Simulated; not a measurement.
# Ti4As4, PBEsol: a self-consistent calculation at fixed positions

Program: an electronic-structure code (development build), plane waves with its own PAW datasets. The cell is a known structure type with other elements put in, at an estimated volume. It was generated, and needn't be a real material.

## Input

Lengths are in Å, energies in eV and positions fractional. Keys for the starting density, mixing and convergence are left out.

```yaml
crystal:
  lattice:
    - [3.867429, 0.0, 0.0]
    - [0.0, 6.939566, 0.0]
    - [0.0, 0.0, 5.315844]
  atoms:
    - { symbol: Ti, position: [0.0, 0.5, 0.0] }
    - { symbol: Ti, position: [0.5, 0.5, 0.5] }
    - { symbol: As, position: [0.0, 0.766, 0.625] }
    - { symbol: As, position: [0.0, 0.234, 0.625] }
    - { symbol: As, position: [0.5, 0.288, 0.078] }
    - { symbol: As, position: [0.5, 0.712, 0.078] }
    - { symbol: Ti, position: [0.5, 0.0, 0.5] }
    - { symbol: Ti, position: [0.0, 0.0, 0.0] }
kpoints:
  mp_grid: { grid: [5, 3, 4], shift: [0.0, 0.5, 0.5] }
magnetization:
  spin_polarized: false
scf:
  occupations: { method: gaussian, width: 0.0316 }
  lower_state_search: "off"
hamiltonian:
  pseudopotentials: { kind: paw }
  xc: pbesol
basis:
  ecutwfc: 420
```

## Result

- Free energy: -29152.4498 eV per cell, -3644.0562 eV per atom (its zero depends on the PAW datasets)
- Energy extrapolated to zero smearing: -29152.4458 eV per cell
- Valence electrons: 108
- k-points at the start of the run: 12
- Spin: not polarised

Electrons near each atom are the smooth valence density's integral over a sphere (radii in Å: Ti 1.40, As 1.40). The spheres may overlap, only waves up to 11 Å⁻¹ are summed, and the values aren't ionic charges.

| Atom | Electrons |
|---|---|
| Ti 1 | 11.20 |
| Ti 2 | 10.78 |
| As 3 | 14.26 |
| As 4 | 14.26 |
| As 5 | 14.27 |
| As 6 | 14.27 |
| Ti 7 | 10.83 |
| Ti 8 | 10.80 |

Long-wave Fourier components of the smooth valence density, as its integral over the cell times exp(-iG·r), in electrons:

| h k l | d, Å | Re | Im |
|---|---|---|---|
| 0 1 0 | 6.940 | -3.77 | 0.00 |
| 0 0 1 | 5.316 | 4.55 | 6.13 |
| 0 1 1 | 4.220 | -6.78 | 4.53 |
| 0 1 -1 | 4.220 | -6.78 | -4.53 |
| 1 0 0 | 3.867 | 0.06 | 0.00 |
| 0 2 0 | 3.470 | -8.74 | 0.00 |
| 1 1 0 | 3.378 | 7.28 | 0.00 |
| 1 -1 0 | 3.378 | 7.28 | 0.00 |
| 1 0 1 | 3.127 | -2.81 | 24.4 |
| 1 0 -1 | 3.127 | -2.81 | -24.4 |
| 0 2 1 | 2.906 | -1.69 | -5.37 |
| 0 2 -1 | 2.906 | -1.69 | 5.37 |
| 1 1 1 | 2.851 | 2.62 | -0.78 |
| 1 1 -1 | 2.851 | 2.62 | 0.78 |

This state isn't known to be the ground state.
